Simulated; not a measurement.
# Sc3CoC4, r2SCAN: a self-consistent calculation at fixed positions

Program: an electronic-structure code (development build), plane waves with its own PAW datasets. The cell is a slab in vacuum. It was generated, and needn't be a real material.

## Input

Lengths are in Å, energies in eV and positions fractional. Keys for the starting density, mixing and convergence are left out.

```yaml
crystal:
  lattice:
    - [3.407541, 0.0, 0.0]
    - [1.646361, 6.505215, 0.0]
    - [0.0, 0.0, 20.13297139]
  atoms:
    - { symbol: Sc, position: [0.460808, 0.024892, 0.42737843] }
    - { symbol: Sc, position: [0.545284, 0.838303, 0.57780698] }
    - { symbol: Sc, position: [0.278532, 0.47258, 0.49373365] }
    - { symbol: Co, position: [0.849121, 0.182949, 0.53407874] }
    - { symbol: C, position: [0.839034, 0.279915, 0.44478322] }
    - { symbol: C, position: [0.729335, 0.467804, 0.57433324] }
    - { symbol: C, position: [0.05692, 0.792255, 0.42219302] }
    - { symbol: C, position: [0.020095, 0.869674, 0.49872289] }
kpoints:
  mp_grid: { grid: [5, 3, 1], shift: [0.0, 0.5, 0.0] }
magnetization:
  spin_polarized: false
scf:
  occupations: { method: methfessel_paxton, width: 0.0157 }
  lower_state_search: "off"
hamiltonian:
  pseudopotentials: { kind: paw }
  xc: r2scan
efield:
  axis: 3
  dipole_correction: true
basis:
  ecutwfc: 500
```

## Result

- Free energy: -12554.1686 eV per cell, -1569.2711 eV per atom (its zero depends on the PAW datasets)
- Energy extrapolated to zero smearing: -12554.1685 eV per cell
- Valence electrons: 66
- k-points at the start of the run: 8
- Spin: not polarised

Electrons near each atom are the smooth valence density's integral over a sphere (radii in Å: Sc 1.40, Co 1.39, C 1.06). The spheres may overlap, only waves up to 11 Å⁻¹ are summed, and the values aren't ionic charges.

| Atom | Electrons |
|---|---|
| Sc 1 | 9.66 |
| Sc 2 | 9.49 |
| Sc 3 | 9.73 |
| Co 4 | 17.03 |
| C 5 | 3.63 |
| C 6 | 3.46 |
| C 7 | 3.63 |
| C 8 | 3.83 |

Long-wave Fourier components of the smooth valence density, as its integral over the cell times exp(-iG·r), in electrons:

| h k l | d, Å | Re | Im |
|---|---|---|---|
| 0 0 1 | 20.133 | -61.3 | 1.99 |
| 0 0 2 | 10.066 | 48.6 | -3.77 |
| 0 0 3 | 6.711 | -31.7 | 5.25 |
| 0 1 0 | 6.505 | 10.3 | -7.82 |
| 0 1 1 | 6.190 | -9.37 | 6.45 |
| 0 1 -1 | 6.190 | -8.58 | 10.2 |
| 0 1 2 | 5.464 | 5.75 | -6.61 |
| 0 1 -2 | 5.464 | 5.14 | -12.5 |
| 0 0 4 | 5.033 | 14.8 | -6.45 |
| 0 1 3 | 4.671 | -0.01 | 8.07 |
| 0 1 -3 | 4.671 | -1.24 | 13.4 |
| 0 0 5 | 4.027 | -1.48 | 7.37 |
| 0 1 4 | 3.981 | -6.71 | -10.0 |
| 0 1 -4 | 3.981 | -1.86 | -12.2 |

This state isn't known to be the ground state.
